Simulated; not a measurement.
# Hf8Au4, a composed functional: a self-consistent calculation at fixed positions

Program: an electronic-structure code (development build), plane waves with its own PAW datasets. The cell is a slab in vacuum. It was generated, and needn't be a real material.

## Input

Lengths are in Å, energies in eV and positions fractional. Keys for the starting density, mixing and convergence are left out.

```yaml
crystal:
  lattice:
    - [3.283585, 0.0, 0.0]
    - [1.610734, -6.178476, 0.0]
    - [0.0, 0.0, 28.69922417]
  atoms:
    - { symbol: Hf, position: [0.289276, 0.35926, 0.29617525] }
    - { symbol: Hf, position: [0.230602, 0.495646, 0.39987955] }
    - { symbol: Hf, position: [0.201046, 0.625811, 0.51261223] }
    - { symbol: Hf, position: [0.145634, 0.790559, 0.63193997] }
    - { symbol: Hf, position: [0.652513, 0.710876, 0.33566561] }
    - { symbol: Hf, position: [0.583167, 0.889208, 0.43839462] }
    - { symbol: Hf, position: [0.509628, 0.992199, 0.55969787] }
    - { symbol: Hf, position: [0.491766, 0.189718, 0.66577277] }
    - { symbol: Au, position: [0.920905, 0.108441, 0.36635498] }
    - { symbol: Au, position: [0.870048, 0.276574, 0.4765705] }
    - { symbol: Au, position: [0.843727, 0.389968, 0.59425816] }
    - { symbol: Au, position: [0.721501, 0.551612, 0.70382475] }
kpoints:
  mp_grid: { grid: [6, 3, 1], shift: [0.0, 0.0, 0.0] }
magnetization:
  spin_polarized: false
scf:
  occupations: { method: cold, width: 0.0349 }
  lower_state_search: "off"
hamiltonian:
  pseudopotentials: { kind: paw }
  xc: { exchange: r2scan, correlation: pbesol }
efield:
  axis: 3
  dipole_correction: true
basis:
  ecutwfc: 500
```

## Result

- Free energy: -178667.6987 eV per cell, -14888.9749 eV per atom (its zero depends on the PAW datasets)
- Energy extrapolated to zero smearing: -178667.6990 eV per cell
- Valence electrons: 284
- k-points at the start of the run: 10
- Spin: not polarised

Electrons near each atom are the smooth valence density's integral over a sphere (radii in Å: Hf 1.40, Au 1.40). The spheres may overlap, only waves up to 11 Å⁻¹ are summed, and the values aren't ionic charges.

| Atom | Electrons |
|---|---|
| Hf 1 | 23.83 |
| Hf 2 | 24.01 |
| Hf 3 | 23.83 |
| Hf 4 | 23.89 |
| Hf 5 | 24.04 |
| Hf 6 | 23.83 |
| Hf 7 | 23.88 |
| Hf 8 | 23.77 |
| Au 9 | 17.94 |
| Au 10 | 17.90 |
| Au 11 | 17.90 |
| Au 12 | 17.81 |

Long-wave Fourier components of the smooth valence density, as its integral over the cell times exp(-iG·r), in electrons:

| h k l | d, Å | Re | Im |
|---|---|---|---|
| 0 0 1 | 28.699 | -198 | -7.24 |
| 0 0 2 | 14.350 | 29.0 | 5.98 |
| 0 0 3 | 9.566 | 67.0 | 0.07 |
| 0 0 4 | 7.175 | -42.2 | -1.15 |
| 0 1 0 | 6.178 | -23.1 | 5.29 |
| 0 1 1 | 6.040 | 3.53 | 2.33 |
| 0 1 -1 | 6.040 | 6.73 | -24.0 |
| 0 0 5 | 5.740 | -18.6 | -3.82 |
| 0 1 2 | 5.675 | 16.3 | 0.54 |
| 0 1 -2 | 5.675 | 25.1 | 33.3 |
| 0 1 3 | 5.190 | -5.66 | -0.74 |
| 0 1 -3 | 5.190 | -21.0 | -17.4 |
| 0 0 6 | 4.783 | 29.4 | 5.70 |
| 0 1 4 | 4.682 | -15.3 | -4.01 |

This state isn't known to be the ground state.
